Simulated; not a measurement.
# Ga2N2Ca2, a composed functional: a self-consistent calculation at fixed positions

Program: an electronic-structure code (development build), plane waves with its own PAW datasets. The cell is a crystal's, with a point defect. It was generated, and needn't be a real material.

## Input

Lengths are in Å, energies in eV and positions fractional. Keys for the starting density, mixing and convergence are left out.

```yaml
crystal:
  lattice:
    - [3.608006, 0.005203, -0.033583]
    - [0.005203, 3.639046, -0.008526]
    - [-0.071097, -0.018051, 7.953951]
  atoms:
    - { symbol: Ga, position: [0.994812, 0.498727, 0.082155] }
    - { symbol: "N", position: [0.511261, 0.995859, 0.912431] }
    - { symbol: Ca, position: [0.996624, 0.501544, 0.653279] }
    - { symbol: Ca, position: [0.505894, 0.012335, 0.350827] }
    - { symbol: "N", position: [0.014597, 0.506026, 0.330247] }
    - { symbol: Ga, position: [0.501351, 0.998678, 0.670578] }
kpoints:
  mp_grid: { grid: [5, 5, 3], shift: [0.5, 0.0, 0.5] }
magnetization:
  spin_polarized: false
scf:
  occupations: { method: gaussian, width: 0.1732 }
  lower_state_search: "off"
hamiltonian:
  pseudopotentials: { kind: paw }
  xc:
    exchange: { pbe: { weight: 1.0, kappa: 0.994, mu: 0.2676 } }
    correlation: lda
basis:
  ecutwfc: 420
```

## Result

- Free energy: -12175.7454 eV per cell, -2029.2909 eV per atom (its zero depends on the PAW datasets)
- Energy extrapolated to zero smearing: -12175.7358 eV per cell
- Valence electrons: 56
- k-points at the start of the run: 38
- Spin: not polarised

Electrons near each atom are the smooth valence density's integral over a sphere (radii in Å: Ga 1.40, N 1.02, Ca 1.40). The spheres may overlap, only waves up to 11 Å⁻¹ are summed, and the values aren't ionic charges.

| Atom | Electrons |
|---|---|
| Ga 1 | 11.86 |
| N 2 | 4.52 |
| Ca 3 | 8.84 |
| Ca 4 | 8.60 |
| N 5 | 4.78 |
| Ga 6 | 12.70 |

Long-wave Fourier components of the smooth valence density, as its integral over the cell times exp(-iG·r), in electrons:

| h k l | d, Å | Re | Im |
|---|---|---|---|
| 0 0 1 | 7.953 | -3.95 | 3.16 |
| 0 0 2 | 3.976 | -5.04 | -10.1 |
| 0 1 0 | 3.639 | -0.02 | -0.18 |
| 1 0 0 | 3.608 | 0.01 | 0.68 |
| 0 1 -1 | 3.315 | -7.59 | -8.36 |
| 1 0 -1 | 3.308 | 8.35 | 8.88 |
| 0 1 1 | 3.303 | -8.50 | 8.66 |
| 1 0 1 | 3.263 | 7.74 | -8.01 |
| 1 0 -2 | 2.696 | 5.32 | 10.1 |
| 0 1 -2 | 2.691 | -5.83 | -9.80 |
| 0 1 2 | 2.679 | -5.32 | 9.76 |
| 0 0 3 | 2.651 | 21.7 | -5.93 |
| 1 0 2 | 2.648 | 5.84 | -9.42 |
| 1 1 0 | 2.566 | -32.3 | 0.69 |

This state isn't known to be the ground state.
